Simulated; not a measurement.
# Pb4O2F2Cl2, PBE with spin-orbit coupling: a self-consistent calculation at fixed positions

Program: an electronic-structure code (development build), plane waves with its own PAW datasets. The cell is strained, with displaced atoms. It was generated, and needn't be a real material.

## Input

Lengths are in Å, energies in eV and positions fractional. Keys for the starting density, mixing and convergence are left out.

```yaml
crystal:
  lattice:
    - [-5.873449, -0.00426, -0.007083]
    - [-0.00426, -5.845778, 0.020114]
    - [0.009894, 2.900842, 6.417363]
  atoms:
    - { symbol: Pb, position: [0.783467, 0.874741, 0.276946] }
    - { symbol: Pb, position: [0.182838, 0.434487, 0.292808] }
    - { symbol: Pb, position: [0.756741, 0.632965, 0.723526] }
    - { symbol: Pb, position: [0.189427, 0.081827, 0.686464] }
    - { symbol: O, position: [0.970113, 0.233012, 0.497578] }
    - { symbol: O, position: [0.990538, 0.749353, 0.496683] }
    - { symbol: F, position: [0.522945, 0.228526, 0.499505] }
    - { symbol: F, position: [0.500071, 0.756832, 0.513022] }
    - { symbol: Cl, position: [0.764808, 0.240705, 0.000517] }
    - { symbol: Cl, position: [0.226581, 0.748015, 0.993951] }
kpoints:
  mp_grid: { grid: [3, 4, 3], shift: [0.5, 0.0, 0.0] }
magnetization:
  noncollinear: true
  spin_orbit: true
scf:
  occupations: { method: cold, width: 0.2352 }
hamiltonian:
  pseudopotentials: { kind: paw_fr }
  xc: pbe
basis:
  ecutwfc: 420
```

## Result

- Free energy: -52694.3271 eV per cell, -5269.4327 eV per atom (its zero depends on the PAW datasets)
- Energy extrapolated to zero smearing: -52694.3271 eV per cell
- Valence electrons: 96
- k-points at the start of the run: 19
- Spin: spinor wavefunctions, with every site's spin moment under 0.01 μB

Electrons near each atom are the smooth valence density's integral over a sphere (radii in Å: Pb 1.40, O 0.95, F 0.96, Cl 1.28). The spheres may overlap, only waves up to 11 Å⁻¹ are summed, and the values aren't ionic charges.

| Atom | Electrons |
|---|---|
| Pb 1 | 11.87 |
| Pb 2 | 11.89 |
| Pb 3 | 11.78 |
| Pb 4 | 11.93 |
| O 5 | 5.57 |
| O 6 | 5.69 |
| F 7 | 6.64 |
| F 8 | 6.66 |
| Cl 9 | 6.16 |
| Cl 10 | 6.16 |

Long-wave Fourier components of the smooth valence density, as its integral over the cell times exp(-iG·r), in electrons:

| h k l | d, Å | Re | Im |
|---|---|---|---|
| 0 0 1 | 6.427 | -24.2 | 0.04 |
| 1 0 0 | 5.873 | 11.1 | 3.90 |
| 0 1 0 | 5.335 | 1.93 | 6.03 |
| 0 1 -1 | 5.308 | -2.25 | -2.95 |
| 1 0 -1 | 4.341 | 0.47 | 3.28 |
| 1 0 1 | 4.330 | 0.17 | -2.28 |
| 1 1 0 | 3.950 | -10.1 | -0.30 |
| 1 -1 0 | 3.949 | 10.2 | 2.27 |
| 1 1 -1 | 3.942 | -15.9 | -1.64 |
| 1 -1 1 | 3.933 | 12.8 | 5.27 |
| 0 1 1 | 3.467 | -2.53 | 3.40 |
| 0 1 -2 | 3.445 | 3.50 | -0.31 |
| 0 0 2 | 3.214 | 0.96 | -1.90 |
| 1 -1 -1 | 2.987 | -29.2 | -4.33 |

This state isn't known to be the ground state.
